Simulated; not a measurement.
# Nd2Ti2S2O5, PBE: a self-consistent calculation at fixed positions

Program: an electronic-structure code (development build), plane waves with its own PAW datasets. The cell is a known structure type with other elements put in, then strained and with its atoms displaced. It was generated, and needn't be a real material.

## Input

Lengths are in Å, energies in eV and positions fractional. Keys for the starting density, mixing and convergence are left out.

```yaml
crystal:
  lattice:
    - [-0.011251, 3.606985, 0.003093]
    - [3.740005, -0.011251, 0.044352]
    - [1.731067, 1.788571, -11.17482]
  atoms:
    - { symbol: Nd, position: [0.330203, 0.328308, 0.326451] }
    - { symbol: Nd, position: [0.654985, 0.661114, 0.667007] }
    - { symbol: Ti, position: [0.076976, 0.097888, 0.845684] }
    - { symbol: Ti, position: [0.929627, 0.925349, 0.150612] }
    - { symbol: S, position: [0.196152, 0.190942, 0.595051] }
    - { symbol: S, position: [0.797929, 0.801034, 0.406701] }
    - { symbol: O, position: [0.598758, 0.085932, 0.805468] }
    - { symbol: O, position: [0.107163, 0.592292, 0.803109] }
    - { symbol: O, position: [0.404491, 0.921172, 0.192714] }
    - { symbol: O, position: [0.894119, 0.409671, 0.197161] }
    - { symbol: O, position: [0.016301, 0.988239, 0.998543] }
kpoints:
  mp_grid: { grid: [5, 5, 2], shift: [0.5, 0.0, 0.5] }
magnetization:
  spin_polarized: false
scf:
  occupations: { method: fermi_dirac }
  lower_state_search: "off"
hamiltonian:
  pseudopotentials: { kind: paw }
  xc: pbe
basis:
  ecutwfc: 420
```

## Result

- Free energy: -24317.0072 eV per cell, -2210.6370 eV per atom (its zero depends on the PAW datasets)
- Energy extrapolated to zero smearing: -24316.4562 eV per cell
- Valence electrons: 94
- k-points at the start of the run: 25
- Spin: not polarised

Electrons near each atom are the smooth valence density's integral over a sphere (radii in Å: Nd 1.40, Ti 1.40, S 1.32, O 0.95). The spheres may overlap, only waves up to 11 Å⁻¹ are summed, and the values aren't ionic charges.

| Atom | Electrons |
|---|---|
| Nd 1 | 11.77 |
| Nd 2 | 11.75 |
| Ti 3 | 12.77 |
| Ti 4 | 12.74 |
| S 5 | 5.55 |
| S 6 | 5.53 |
| O 7 | 5.83 |
| O 8 | 5.81 |
| O 9 | 5.85 |
| O 10 | 5.81 |
| O 11 | 5.89 |

Long-wave Fourier components of the smooth valence density, as the integral over the cell of the density times exp(-iG·r), in electrons:

| h k l | d, Å | Re | Im |
|---|---|---|---|
| 0 0 1 | 11.196 | 4.93 | 0.02 |
| 0 0 2 | 5.598 | -26.5 | -0.65 |
| 0 0 3 | 3.732 | -10.2 | 0.45 |
| 0 1 0 | 3.702 | 13.6 | -1.02 |
| 0 1 1 | 3.674 | 13.1 | -1.01 |
| 1 0 0 | 3.562 | 12.9 | -1.10 |
| 1 0 1 | 3.560 | 13.3 | -1.12 |
| 0 1 -1 | 3.375 | 16.4 | 0.30 |
| 0 1 2 | 3.312 | 17.6 | 1.35 |
| 1 0 -1 | 3.250 | 15.8 | -0.36 |
| 1 0 2 | 3.245 | 16.3 | 0.85 |
| 0 1 -2 | 2.904 | -6.98 | 1.82 |
| 0 1 3 | 2.837 | -5.75 | 0.31 |
| 1 0 -2 | 2.812 | -6.14 | -0.12 |

This state isn't known to be the ground state. Spin polarisation was switched off, and a magnetic state may lie much lower.
